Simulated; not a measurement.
# SmBi, r2SCAN: a self-consistent calculation at fixed positions

Program: an electronic-structure code (development build), plane waves with its own PAW datasets. The cell is a known structure type with other elements put in, at an estimated volume. It was generated, and needn't be a real material.

## Input

Lengths are in Å, energies in eV and positions fractional. Keys for the starting density, mixing and convergence are left out.

```yaml
crystal:
  lattice:
    - [0.0, 3.172214, 3.172214]
    - [3.172214, 0.0, 3.172214]
    - [3.172214, 3.172214, 0.0]
  atoms:
    - { symbol: Sm, position: [0.0, 0.0, 0.0] }
    - { symbol: Bi, position: [0.5, 0.5, 0.5] }
kpoints:
  mp_grid: { grid: [5, 5, 5], shift: [0.0, 0.0, 0.0] }
magnetization:
  spin_polarized: false
scf:
  occupations: { method: gaussian, width: 0.0123 }
  lower_state_search: "off"
hamiltonian:
  pseudopotentials: { kind: paw }
  xc: r2scan
basis:
  ecutwfc: 500
```

## Result

- Free energy: -20666.0069 eV per cell, -10333.0035 eV per atom (its zero depends on the PAW datasets)
- Energy extrapolated to zero smearing: -20666.0056 eV per cell
- Valence electrons: 31
- k-points at the start of the run: 10
- Spin: not polarised

Electrons near each atom are the smooth valence density's integral over a sphere (radii in Å: Sm 1.40, Bi 1.40). The spheres may overlap, only waves up to 11 Å⁻¹ are summed, and the values aren't ionic charges.

| Atom | Electrons |
|---|---|
| Sm 1 | 13.68 |
| Bi 2 | 13.11 |

Long-wave Fourier components of the smooth valence density, as its integral over the cell times exp(-iG·r), in electrons:

| h k l | d, Å | Re | Im |
|---|---|---|---|
| 1 1 1 | 3.663 | 0.59 | 0.00 |
| 0 0 1 | 3.663 | 0.59 | 0.00 |
| 0 1 0 | 3.663 | 0.59 | 0.00 |
| 1 0 0 | 3.663 | 0.59 | 0.00 |
| 0 1 1 | 3.172 | 17.5 | 0.00 |
| 1 0 1 | 3.172 | 17.5 | 0.00 |
| 1 1 0 | 3.172 | 17.5 | 0.00 |
| 0 1 -1 | 2.243 | 11.4 | 0.00 |
| 1 0 -1 | 2.243 | 11.4 | 0.00 |
| 1 1 2 | 2.243 | 11.4 | 0.00 |
| 1 2 1 | 2.243 | 11.4 | 0.00 |
| 1 -1 0 | 2.243 | 11.4 | 0.00 |
| 2 1 1 | 2.243 | 11.4 | 0.00 |
| 0 1 2 | 1.913 | 0.84 | 0.00 |

A later search on this cell and these settings reached a state 87 meV per atom lower, so the state above isn't the ground state.
